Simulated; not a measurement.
# Si2Os2Nd, PBE: a self-consistent calculation at fixed positions

Program: an electronic-structure code (development build), plane waves with its own PAW datasets. The cell is disordered. It was generated, and needn't be a real material.

## Input

Lengths are in Å, energies in eV and positions fractional. Keys for the starting density, mixing and convergence are left out.

```yaml
crystal:
  lattice:
    - [4.054421, 0.365143, -0.049872]
    - [-1.191721, 4.501812, 0.386521]
    - [0.497885, 0.07206, 4.770738]
  atoms:
    - { symbol: Si, position: [0.776087, 0.305099, 0.005788] }
    - { symbol: Si, position: [0.302614, 0.405878, 0.196378] }
    - { symbol: Os, position: [0.13678, 0.870606, 0.09558] }
    - { symbol: Os, position: [0.258915, 0.473097, 0.68989] }
    - { symbol: Nd, position: [0.666988, 0.039408, 0.530299] }
kpoints:
  mp_grid: { grid: [5, 4, 4], shift: [0.5, 0.0, 0.0] }
magnetization:
  spin_polarized: false
scf:
  occupations: { method: fermi_dirac }
  lower_state_search: "off"
hamiltonian:
  pseudopotentials: { kind: paw }
  xc: pbe
basis:
  ecutwfc: 420
```

## Result

- Free energy: -31369.0353 eV per cell, -6273.8071 eV per atom (its zero depends on the PAW datasets)
- Energy extrapolated to zero smearing: -31368.7989 eV per cell
- Valence electrons: 54
- k-points at the start of the run: 42
- Spin: not polarised

Electrons near each atom are the smooth valence density's integral over a sphere (radii in Å: Si 1.40, Os 1.40, Nd 1.40). The spheres may overlap, only waves up to 11 Å⁻¹ are summed, and the values aren't ionic charges.

| Atom | Electrons |
|---|---|
| Si 1 | 3.96 |
| Si 2 | 4.20 |
| Os 3 | 14.76 |
| Os 4 | 15.00 |
| Nd 5 | 11.77 |

Long-wave Fourier components of the smooth valence density, as its integral over the cell times exp(-iG·r), in electrons:

| h k l | d, Å | Re | Im |
|---|---|---|---|
| 0 0 1 | 4.758 | -0.89 | 4.08 |
| 0 1 0 | 4.588 | 3.05 | 0.97 |
| 1 0 0 | 3.990 | 2.12 | -12.5 |
| 0 1 1 | 3.458 | 6.75 | -3.88 |
| 1 -1 0 | 3.314 | -4.20 | 5.65 |
| 1 0 1 | 3.231 | 11.6 | -12.0 |
| 0 1 -1 | 3.167 | -3.56 | 17.0 |
| 1 0 -1 | 2.909 | 5.42 | -2.96 |
| 1 1 0 | 2.778 | 6.35 | 13.9 |
| 1 -1 1 | 2.752 | -10.5 | -12.9 |
| 1 -1 -1 | 2.688 | 14.1 | -14.1 |
| 1 1 1 | 2.544 | 0.84 | -13.1 |
| 0 0 2 | 2.379 | 1.66 | -12.9 |
| 0 2 0 | 2.294 | 9.26 | 7.16 |

This state isn't known to be the ground state.
